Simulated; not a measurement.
# Si4Zr2, a composed functional: a self-consistent calculation at fixed positions

Program: an electronic-structure code (development build), plane waves with its own PAW datasets. The cell is a known structure type with other elements put in, then strained and with its atoms displaced. It was generated, and needn't be a real material.

## Input

Lengths are in Å, energies in eV and positions fractional. Keys for the starting density, mixing and convergence are left out.

```yaml
crystal:
  lattice:
    - [3.753793, 8.3e-05, 0.075552]
    - [1.876732, -7.066284, 0.317896]
    - [-0.074914, 0.140002, -3.690057]
  atoms:
    - { symbol: Si, position: [0.458041, 0.113077, 0.754104] }
    - { symbol: Si, position: [0.554526, 0.87346, 0.237581] }
    - { symbol: Zr, position: [0.093259, 0.78687, 0.742412] }
    - { symbol: Zr, position: [0.892424, 0.213788, 0.243524] }
    - { symbol: Si, position: [0.765756, 0.503431, 0.748059] }
    - { symbol: Si, position: [0.264648, 0.493081, 0.238477] }
kpoints:
  mp_grid: { grid: [5, 3, 5], shift: [0.5, 0.5, 0.5] }
magnetization:
  spin_polarized: false
scf:
  occupations: { method: fermi_dirac }
  lower_state_search: "off"
hamiltonian:
  pseudopotentials: { kind: paw }
  xc: { exchange: slater, correlation: lda }
basis:
  ecutwfc: 420
```

## Result

- Free energy: -10593.5841 eV per cell, -1765.5974 eV per atom (its zero depends on the PAW datasets)
- Energy extrapolated to zero smearing: -10593.5541 eV per cell
- Valence electrons: 40
- k-points at the start of the run: 38
- Spin: not polarised

Electrons near each atom are the smooth valence density's integral over a sphere (radii in Å: Si 1.40, Zr 1.40). The spheres may overlap, only waves up to 11 Å⁻¹ are summed, and the values aren't ionic charges.

| Atom | Electrons |
|---|---|
| Si 1 | 3.58 |
| Si 2 | 3.58 |
| Zr 3 | 10.35 |
| Zr 4 | 10.33 |
| Si 5 | 3.51 |
| Si 6 | 3.51 |

Long-wave Fourier components of the smooth valence density, as its integral over the cell times exp(-iG·r), in electrons:

| h k l | d, Å | Re | Im |
|---|---|---|---|
| 0 1 0 | 7.051 | 2.98 | 0.11 |
| 0 0 1 | 3.679 | 0.23 | 0.01 |
| 1 0 0 | 3.627 | 8.56 | 0.67 |
| 1 1 0 | 3.623 | 7.86 | 0.50 |
| 0 2 0 | 3.525 | -9.35 | 0.15 |
| 0 1 -1 | 3.371 | 11.3 | -0.65 |
| 0 1 1 | 3.163 | -10.6 | -0.40 |
| 1 -1 0 | 2.936 | -5.54 | -0.16 |
| 1 2 0 | 2.929 | -5.99 | -0.27 |
| 1 1 -1 | 2.661 | 5.77 | 0.18 |
| 0 2 -1 | 2.650 | 2.95 | -0.30 |
| 1 0 -1 | 2.608 | -5.01 | -0.17 |
| 1 0 1 | 2.559 | 4.68 | 0.58 |
| 1 1 1 | 2.509 | -5.49 | -0.59 |

This state isn't known to be the ground state.
